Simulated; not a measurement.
# SrO5GeTe, a composed functional: a self-consistent calculation at fixed positions

Program: an electronic-structure code (development build), plane waves with its own PAW datasets. The cell is a crystal's, with a point defect. It was generated, and needn't be a real material.

## Input

Lengths are in Å, energies in eV and positions fractional. Keys for the starting density, mixing and convergence are left out.

```yaml
crystal:
  lattice:
    - [2.609857, 4.512277, 0.001022]
    - [-2.604384, 4.509117, -0.00414]
    - [0.005507, -0.00192, 5.558168]
  atoms:
    - { symbol: Sr, position: [0.019435, 0.996374, 0.008594] }
    - { symbol: O, position: [0.380078, 0.614921, 0.312758] }
    - { symbol: O, position: [0.980969, 0.361472, 0.307225] }
    - { symbol: O, position: [0.617809, 0.014834, 0.3124] }
    - { symbol: O, position: [0.63682, 0.36539, 0.678064] }
    - { symbol: O, position: [0.36685, 0.988233, 0.684709] }
    - { symbol: Ge, position: [0.671645, 0.655293, 0.482105] }
    - { symbol: Te, position: [0.350863, 0.334088, 0.514334] }
kpoints:
  mp_grid: { grid: [3, 3, 2], shift: [0, 0, 0] }
magnetization:
  spin_polarized: false
scf:
  occupations: { method: fermi_dirac }
hamiltonian:
  pseudopotentials: { kind: paw }
  xc: { preset: r2scan0, exx: 0.231 }
basis:
  ecutwfc: 500
```

## Result

The hybrid ran on the mesh above. Its free energy and density were then corrected to a 4×4×3 mesh, by adding the change that an r2SCAN run showed between the two meshes.

- Free energy: -17692.6253 eV per cell, -2211.5782 eV per atom (its zero depends on the PAW datasets)
- Valence electrons: 70
- k-points at the start of the run: 10
- Spin: not polarised

Electrons near each atom are the smooth valence density's integral over a sphere (radii in Å: Sr 1.40, O 0.95, Ge 1.40, Te 1.40). The spheres may overlap, only waves up to 11 Å⁻¹ are summed, and the values aren't ionic charges.

| Atom | Electrons |
|---|---|
| Sr 1 | 7.96 |
| O 2 | 5.86 |
| O 3 | 5.74 |
| O 4 | 5.79 |
| O 5 | 5.89 |
| O 6 | 5.74 |
| Ge 7 | 13.76 |
| Te 8 | 15.05 |

Long-wave Fourier components of the smooth valence density, as its integral over the cell times exp(-iG·r), in electrons:

| h k l | d, Å | Re | Im |
|---|---|---|---|
| 0 0 1 | 5.558 | -28.5 | -6.04 |
| 1 0 0 | 4.517 | -15.4 | 0.08 |
| 0 1 0 | 4.512 | -6.13 | -5.54 |
| 1 1 0 | 4.511 | -2.42 | -4.46 |
| 1 0 1 | 3.508 | 22.2 | -5.78 |
| 0 1 -1 | 3.507 | 12.6 | -1.00 |
| 1 1 -1 | 3.504 | 12.2 | -1.94 |
| 1 0 -1 | 3.503 | 17.4 | 2.61 |
| 1 1 1 | 3.501 | 14.9 | 3.09 |
| 0 1 1 | 3.500 | 20.3 | 5.52 |
| 0 0 2 | 2.779 | 6.56 | 2.26 |
| 1 -1 0 | 2.607 | 11.0 | 0.38 |
| 2 1 0 | 2.606 | 12.4 | -5.90 |
| 1 2 0 | 2.604 | 8.83 | 2.95 |

This state isn't known to be the ground state.
